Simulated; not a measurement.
# O7Sc2Si2, PBE: a self-consistent calculation at fixed positions

Program: an electronic-structure code (development build), plane waves with its own PAW datasets. The cell is a slab in vacuum. It was generated, and needn't be a real material.

## Input

Lengths are in Å, energies in eV and positions fractional. Keys for the starting density, mixing and convergence are left out.

```yaml
crystal:
  lattice:
    - [4.630646, 0.0, 0.0]
    - [0.924153, -5.389118, 0.0]
    - [0.0, 0.0, 13.36433]
  atoms:
    - { symbol: O, position: [0.94478, 0.819622, 0.338788] }
    - { symbol: O, position: [0.286556, 0.481741, 0.160525] }
    - { symbol: O, position: [0.227639, 0.890526, 0.041188] }
    - { symbol: O, position: [0.883558, 0.225858, 0.218777] }
    - { symbol: O, position: [0.584128, 0.863636, 0.194021] }
    - { symbol: O, position: [0.408351, 0.145396, 0.34412] }
    - { symbol: O, position: [0.734764, 0.571436, 0.044162] }
    - { symbol: Sc, position: [0.162274, 0.464548, 0.311081] }
    - { symbol: Sc, position: [0.050068, 0.240516, 0.073238] }
    - { symbol: Si, position: [0.696875, 0.026175, 0.280575] }
    - { symbol: Si, position: [0.458779, 0.697724, 0.103206] }
kpoints:
  mp_grid: { grid: [4, 4, 1], shift: [0.0, 0.0, 0.0] }
magnetization:
  spin_polarized: false
scf:
  occupations: { method: methfessel_paxton, width: 0.0196 }
  lower_state_search: "off"
hamiltonian:
  pseudopotentials: { kind: paw }
  xc: pbe
basis:
  ecutwfc: 420
```

## Result

- Free energy: -9528.1092 eV per cell, -866.1917 eV per atom (its zero depends on the PAW datasets)
- Energy extrapolated to zero smearing: -9528.1092 eV per cell
- Valence electrons: 72
- k-points at the start of the run: 10
- Spin: not polarised

Electrons near each atom are the smooth valence density's integral over a sphere (radii in Å: O 0.95, Sc 1.40, Si 1.40). The spheres may overlap, only waves up to 11 Å⁻¹ are summed, and the values aren't ionic charges.

| Atom | Electrons |
|---|---|
| O 1 | 5.77 |
| O 2 | 5.78 |
| O 3 | 5.83 |
| O 4 | 5.76 |
| O 5 | 5.97 |
| O 6 | 5.81 |
| O 7 | 5.83 |
| Sc 8 | 9.72 |
| Sc 9 | 9.65 |
| Si 10 | 6.88 |
| Si 11 | 7.12 |

Long-wave Fourier components of the smooth valence density, as the integral over the cell of the density times exp(-iG·r), in electrons:

| h k l | d, Å | Re | Im |
|---|---|---|---|
| 0 0 1 | 13.364 | 19.1 | -49.9 |
| 0 0 2 | 6.682 | -10.0 | -9.23 |
| 0 1 0 | 5.389 | -2.08 | -3.62 |
| 0 1 1 | 4.998 | -7.39 | 2.12 |
| 0 1 -1 | 4.998 | 1.31 | -0.78 |
| 1 0 0 | 4.564 | 8.25 | -7.93 |
| 0 0 3 | 4.455 | 14.1 | -7.62 |
| 1 0 1 | 4.319 | -2.58 | -5.50 |
| 1 0 -1 | 4.319 | 7.48 | 3.89 |
| 0 1 2 | 4.195 | -0.71 | 7.47 |
| 0 1 -2 | 4.195 | 1.05 | 0.42 |
| 1 1 0 | 3.815 | -9.19 | -2.95 |
| 1 0 2 | 3.769 | 2.80 | 0.02 |
| 1 0 -2 | 3.769 | 0.17 | -1.90 |

This state isn't known to be the ground state.
